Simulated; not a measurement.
# Cl8Sn4Ge, PBE: a self-consistent calculation at fixed positions

Program: an electronic-structure code (development build), plane waves with its own PAW datasets. The cell is a crystal's, with a point defect. It was generated, and needn't be a real material.

## Input

Lengths are in Å, energies in eV and positions fractional. Keys for the starting density, mixing and convergence are left out.

```yaml
crystal:
  lattice:
    - [8.267168, 0.013098, -0.036839]
    - [0.015475, 9.675727, 0.091612]
    - [-0.020941, 0.04408, 4.645638]
  atoms:
    - { symbol: Cl, position: [0.989003, 0.837368, 0.189785] }
    - { symbol: Cl, position: [0.981996, 0.139957, 0.791313] }
    - { symbol: Cl, position: [0.515945, 0.664709, 0.268808] }
    - { symbol: Cl, position: [0.49185, 0.349153, 0.798965] }
    - { symbol: Cl, position: [0.641171, 0.07567, 0.232805] }
    - { symbol: Cl, position: [0.345086, 0.946566, 0.738957] }
    - { symbol: Cl, position: [0.128309, 0.408964, 0.212915] }
    - { symbol: Cl, position: [0.83519, 0.597886, 0.741912] }
    - { symbol: Sn, position: [0.262521, 0.06937, 0.188214] }
    - { symbol: Sn, position: [0.753779, 0.931525, 0.726228] }
    - { symbol: Sn, position: [0.74265, 0.430624, 0.243167] }
    - { symbol: Sn, position: [0.257247, 0.55913, 0.754521] }
    - { symbol: Ge, position: [0.520899, 0.132784, 0.824108] }
kpoints:
  mp_grid: { grid: [2, 2, 4], shift: [0.0, 0.0, 0.0] }
magnetization:
  spin_polarized: false
scf:
  occupations: { method: fermi_dirac }
  lower_state_search: "off"
hamiltonian:
  pseudopotentials: { kind: paw }
  xc: pbe
basis:
  ecutwfc: 420
```

## Result

- Free energy: -37033.9472 eV per cell, -2848.7652 eV per atom (its zero depends on the PAW datasets)
- Energy extrapolated to zero smearing: -37033.8999 eV per cell
- Valence electrons: 126
- k-points at the start of the run: 12
- Spin: not polarised

Electrons near each atom are the smooth valence density's integral over a sphere (radii in Å: Cl 1.28, Sn 1.40, Ge 1.40). The spheres may overlap, only waves up to 11 Å⁻¹ are summed, and the values aren't ionic charges.

| Atom | Electrons |
|---|---|
| Cl 1 | 6.13 |
| Cl 2 | 6.15 |
| Cl 3 | 6.12 |
| Cl 4 | 6.35 |
| Cl 5 | 6.33 |
| Cl 6 | 6.30 |
| Cl 7 | 6.14 |
| Cl 8 | 6.12 |
| Sn 9 | 12.04 |
| Sn 10 | 11.94 |
| Sn 11 | 11.81 |
| Sn 12 | 11.82 |
| Ge 13 | 13.42 |

Long-wave Fourier components of the smooth valence density, as its integral over the cell times exp(-iG·r), in electrons:

| h k l | d, Å | Re | Im |
|---|---|---|---|
| 0 1 0 | 9.674 | 10.4 | -10.3 |
| 1 0 0 | 8.267 | -14.6 | 3.80 |
| 1 1 0 | 6.295 | -8.64 | 10.9 |
| 1 -1 0 | 6.275 | -5.21 | -9.27 |
| 0 2 0 | 4.837 | 31.3 | -12.4 |
| 0 0 1 | 4.645 | 13.9 | 11.1 |
| 0 1 1 | 4.219 | 3.27 | -0.51 |
| 1 2 0 | 4.181 | -15.4 | 10.4 |
| 1 -2 0 | 4.169 | 13.6 | -15.2 |
| 0 1 -1 | 4.157 | 7.61 | -16.1 |
| 2 0 0 | 4.133 | -14.8 | -0.41 |
| 1 0 -1 | 4.065 | -2.59 | 4.32 |
| 1 0 1 | 4.034 | -2.76 | -13.7 |
| 2 1 0 | 3.806 | -1.99 | -6.13 |

This state isn't known to be the ground state.
